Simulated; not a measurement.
# NiP, PBE with spin-orbit coupling: a self-consistent calculation at fixed positions

Program: an electronic-structure code (development build), plane waves with its own PAW datasets. The cell is a known structure type with other elements put in, at an estimated volume. It was generated, and needn't be a real material.

## Input

Lengths are in Å, energies in eV and positions fractional. Keys for the starting density, mixing and convergence are left out.

```yaml
crystal:
  lattice:
    - [0.0, 3.34434663, 0.0]
    - [3.34434663, 0.0, 0.0]
    - [1.67217332, 1.67217332, -2.60275966]
  atoms:
    - { symbol: Ni, position: [0.0, 0.0, 0.0], spin: 2, spin_axis: [0.4755, 0.4755, -0.74013] }
    - { symbol: P, position: [0.428, 0.428, 0.144] }
kpoints:
  mp_grid: { grid: [6, 6, 7], shift: [0.5, 0.5, 0.5] }
magnetization:
  noncollinear: true
  spin_orbit: true
scf:
  occupations: { method: fermi_dirac }
hamiltonian:
  pseudopotentials: { kind: paw_fr }
  xc: pbe
basis:
  ecutwfc: 420
```

## Result

- Free energy: -6595.8619 eV per cell, -3297.9309 eV per atom (its zero depends on the PAW datasets)
- Energy extrapolated to zero smearing: -6595.8364 eV per cell
- Valence electrons: 23
- k-points at the start of the run: 129
- Spin: spinor wavefunctions, with every site's spin moment under 0.01 μB

Electrons near each atom are the smooth valence density's integral over a sphere (radii in Å: Ni 1.38, P 1.39). The spheres may overlap, only waves up to 11 Å⁻¹ are summed, and the values aren't ionic charges.

| Atom | Electrons |
|---|---|
| Ni 1 | 17.77 |
| P 2 | 4.59 |

Long-wave Fourier components of the smooth valence density, as its integral over the cell times exp(-iG·r), in electrons:

| h k l | d, Å | Re | Im |
|---|---|---|---|
| 0 1 1 | 2.814 | 11.8 | 0.70 |
| 1 0 1 | 2.814 | 11.8 | 0.70 |
| 0 1 0 | 2.814 | 11.8 | -0.70 |
| 1 0 0 | 2.814 | 11.8 | -0.70 |
| 0 0 1 | 2.603 | 13.3 | -0.88 |
| 1 1 1 | 2.365 | 12.6 | 0.00 |
| 1 -1 0 | 2.365 | 12.6 | 0.00 |
| 1 1 2 | 1.750 | 9.27 | -0.01 |
| 1 -1 1 | 1.750 | 9.27 | -0.01 |
| 1 -1 -1 | 1.750 | 9.27 | 0.01 |
| 1 1 0 | 1.750 | 9.27 | 0.01 |
| 0 2 1 | 1.672 | 8.78 | 0.00 |
| 2 0 1 | 1.672 | 8.78 | 0.00 |
| 0 1 2 | 1.540 | 8.09 | -0.17 |

This state isn't known to be the ground state.
